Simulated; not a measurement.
# Ni2Eu4As4, PBE: a self-consistent calculation at fixed positions

Program: an electronic-structure code (development build), plane waves with its own PAW datasets. The cell is a known structure type with other elements put in, then strained and with its atoms displaced. It was generated, and needn't be a real material.

## Input

Lengths are in Å, energies in eV and positions fractional. Keys for the starting density, mixing and convergence are left out.

```yaml
crystal:
  lattice:
    - [4.281513, 0.117369, -0.100999]
    - [-2.039112, 3.585959, 0.19534]
    - [-0.339847, 0.562759, 14.097418]
  atoms:
    - { symbol: Ni, position: [0.961067, 0.999774, 0.258423] }
    - { symbol: Ni, position: [0.000546, 0.020231, 0.754647] }
    - { symbol: Eu, position: [0.357242, 0.719735, 0.611352] }
    - { symbol: Eu, position: [0.712095, 0.32217, 0.123905] }
    - { symbol: Eu, position: [0.363874, 0.729902, 0.873866] }
    - { symbol: Eu, position: [0.714859, 0.367235, 0.389869] }
    - { symbol: As, position: [0.01379, 0.978753, 0.998902] }
    - { symbol: As, position: [0.993438, 0.005681, 0.49543] }
    - { symbol: As, position: [0.326959, 0.688755, 0.245999] }
    - { symbol: As, position: [0.69417, 0.328345, 0.75691] }
kpoints:
  mp_grid: { grid: [5, 5, 2], shift: [0.0, 0.0, 0.5] }
magnetization:
  spin_polarized: false
scf:
  occupations: { method: fermi_dirac }
  lower_state_search: "off"
hamiltonian:
  pseudopotentials: { kind: paw }
  xc: pbe
basis:
  ecutwfc: 420
```

## Result

- Free energy: -66153.4987 eV per cell, -6615.3499 eV per atom (its zero depends on the PAW datasets)
- Energy extrapolated to zero smearing: -66151.8453 eV per cell
- Valence electrons: 164
- k-points at the start of the run: 25
- Spin: not polarised

Electrons near each atom are the smooth valence density's integral over a sphere (radii in Å: Ni 1.38, Eu 1.40, As 1.40). The spheres may overlap, only waves up to 11 Å⁻¹ are summed, and the values aren't ionic charges.

| Atom | Electrons |
|---|---|
| Ni 1 | 17.71 |
| Ni 2 | 17.76 |
| Eu 3 | 14.77 |
| Eu 4 | 14.80 |
| Eu 5 | 14.84 |
| Eu 6 | 14.82 |
| As 7 | 14.11 |
| As 8 | 14.29 |
| As 9 | 14.29 |
| As 10 | 14.39 |

Long-wave Fourier components of the smooth valence density, as its integral over the cell times exp(-iG·r), in electrons:

| h k l | d, Å | Re | Im |
|---|---|---|---|
| 0 0 1 | 14.050 | -1.39 | -0.05 |
| 0 0 2 | 7.025 | -28.4 | 4.26 |
| 0 0 3 | 4.684 | -6.98 | -1.44 |
| 1 0 0 | 3.780 | 23.4 | 8.48 |
| 1 0 -1 | 3.653 | -9.87 | 3.41 |
| 1 0 1 | 3.648 | 8.86 | -6.13 |
| 0 1 0 | 3.631 | 26.6 | 3.55 |
| 1 -1 0 | 3.592 | 6.80 | 4.55 |
| 0 1 1 | 3.587 | -2.83 | 4.72 |
| 1 -1 -1 | 3.552 | 1.34 | -2.38 |
| 0 0 4 | 3.513 | 30.6 | -4.28 |
| 0 1 -1 | 3.448 | 6.68 | -3.97 |
| 1 -1 1 | 3.413 | -4.90 | -2.21 |
| 0 1 2 | 3.339 | -0.04 | 3.56 |

This state isn't known to be the ground state.
